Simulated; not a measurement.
# TiS2, PBE: a self-consistent calculation at fixed positions

Program: an electronic-structure code (development build), plane waves with its own PAW datasets. The cell matches entry 2106942 of the Crystallography Open Database, at 0.980 times its volume per atom.

## Input

Lengths are in Å, energies in eV and positions fractional. Keys for the starting density, mixing and convergence are left out.

```yaml
crystal:
  lattice:
    - [2.919837, 1.69281, 0.0]
    - [2.919837, -1.69281, 0.0]
    - [1.076794, 0.0, -11.629602]
  atoms:
    - { symbol: Ti, position: [0.0, 0.0, 0.0] }
    - { symbol: S, position: [0.6888, 0.6888, 0.8779] }
    - { symbol: S, position: [0.3112, 0.3112, 0.1221] }
kpoints:
  mp_grid: { grid: [6, 6, 2], shift: [0.5, 0.5, 0.5] }
magnetization:
  spin_polarized: false
scf:
  occupations: { method: fermi_dirac, width: 0.0188 }
  lower_state_search: "off"
hamiltonian:
  pseudopotentials: { kind: paw }
  xc: pbe
basis:
  ecutwfc: 420
```

## Result

- Free energy: -4307.6924 eV per cell, -1435.8975 eV per atom (its zero depends on the PAW datasets)
- Energy extrapolated to zero smearing: -4307.6924 eV per cell
- Valence electrons: 24
- k-points at the start of the run: 21
- Spin: not polarised

Electrons near each atom are the smooth valence density's integral over a sphere (radii in Å: Ti 1.40, S 1.32). The spheres may overlap, only waves up to 11 Å⁻¹ are summed, and the values aren't ionic charges.

| Atom | Electrons |
|---|---|
| Ti 1 | 11.14 |
| S 2 | 5.38 |
| S 3 | 5.38 |

Long-wave Fourier components of the smooth valence density, as its integral over the cell times exp(-iG·r), in electrons:

| h k l | d, Å | Re | Im |
|---|---|---|---|
| 0 0 1 | 11.630 | 19.6 | 0.00 |
| 0 0 2 | 5.815 | 10.5 | 0.00 |
| 0 0 3 | 3.877 | 3.76 | 0.00 |
| 0 1 0 | 2.926 | 5.18 | 0.00 |
| 1 0 0 | 2.926 | 5.18 | 0.00 |
| 1 1 0 | 2.907 | 3.47 | 0.00 |
| 0 0 4 | 2.907 | 2.12 | 0.00 |
| 1 1 1 | 2.884 | 6.79 | 0.00 |
| 0 1 1 | 2.869 | 2.53 | 0.00 |
| 1 0 1 | 2.869 | 2.53 | 0.00 |
| 0 1 -1 | 2.807 | 8.52 | 0.00 |
| 1 0 -1 | 2.807 | 8.52 | 0.00 |
| 1 1 -1 | 2.761 | 2.23 | 0.00 |
| 1 1 2 | 2.702 | 9.42 | 0.00 |

This state isn't known to be the ground state.
